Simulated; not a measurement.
# LaRh3B, a composed functional: a self-consistent calculation at fixed positions

Program: an electronic-structure code (development build), plane waves with its own PAW datasets. The cell is a crystal's, with a point defect. It was generated, and needn't be a real material.

## Input

Lengths are in Å, energies in eV and positions fractional. Keys for the starting density, mixing and convergence are left out.

```yaml
crystal:
  lattice:
    - [5.550528, -0.025703, 0.035293]
    - [-2.797523, 4.735699, 0.017958]
    - [0.01984, 0.023112, 3.147137]
  atoms:
    - { symbol: La, position: [0.981095, 0.977612, 0.874008] }
    - { symbol: Rh, position: [0.495237, 0.96471, 0.484171], spin: 1.0 }
    - { symbol: Rh, position: [0.485869, 0.532425, 0.456437], spin: 1.0 }
    - { symbol: Rh, position: [0.953799, 0.461371, 0.478179], spin: 1.0 }
    - { symbol: B, position: [0.60652, 0.333587, 0.0263] }
kpoints:
  mp_grid: { grid: [2, 2, 3], shift: [0, 0, 0] }
magnetization:
  spin_polarized: true
scf:
  occupations: { method: fermi_dirac, width: 0.0671 }
hamiltonian:
  pseudopotentials: { kind: paw }
  xc: { exchange: pbe, correlation: pbe, exx: { coeff: 0.12 } }
basis:
  ecutwfc: 420
```

## Result

The hybrid ran on the mesh above. Its free energy and density were then corrected to a 4×4×6 mesh, by adding the change that a PBE run showed between the two meshes.

- Free energy: -25619.8780 eV per cell, -5123.9756 eV per atom (its zero depends on the PAW datasets)
- Valence electrons: 65
- k-points at the start of the run: 8
- Spin: collinear
- Total spin moment of the cell: about 0.5 μB

Electrons near each atom are the smooth valence density's integral over a sphere (radii in Å: La 1.40, Rh 1.40, B 1.15). The spheres may overlap, only waves up to 11 Å⁻¹ are summed, and the values aren't ionic charges. The spin moments are the program's own, from other spheres that don't overlap.

| Atom | Electrons | Spin moment, μB |
|---|---|---|
| La 1 | 8.34 | -0.01 |
| Rh 2 | 16.40 | 0.27 |
| Rh 3 | 16.52 | 0.11 |
| Rh 4 | 16.32 | 0.10 |
| B 5 | 2.82 | -0.02 |

Long-wave Fourier components of the smooth valence density, as its integral over the cell times exp(-iG·r), in electrons:

| h k l | d, Å | Re | Im |
|---|---|---|---|
| 1 -1 0 | 4.805 | -7.68 | 3.75 |
| 1 0 0 | 4.765 | -9.26 | 4.55 |
| 0 1 0 | 4.722 | -7.81 | 1.67 |
| 0 0 1 | 3.147 | -28.3 | -2.79 |
| 2 -1 0 | 2.775 | -4.67 | -7.50 |
| 1 -2 0 | 2.749 | -3.82 | -2.73 |
| 1 1 0 | 2.727 | -4.07 | -7.31 |
| 1 0 1 | 2.648 | 10.9 | 3.88 |
| 0 1 1 | 2.637 | 10.4 | 2.98 |
| 1 -1 1 | 2.637 | 12.6 | -2.98 |
| 1 -1 -1 | 2.628 | 11.2 | -6.98 |
| 1 0 -1 | 2.604 | 10.7 | -5.35 |
| 0 1 -1 | 2.601 | 10.4 | -7.21 |
| 2 -2 0 | 2.402 | 25.3 | 2.43 |

This state isn't known to be the ground state.
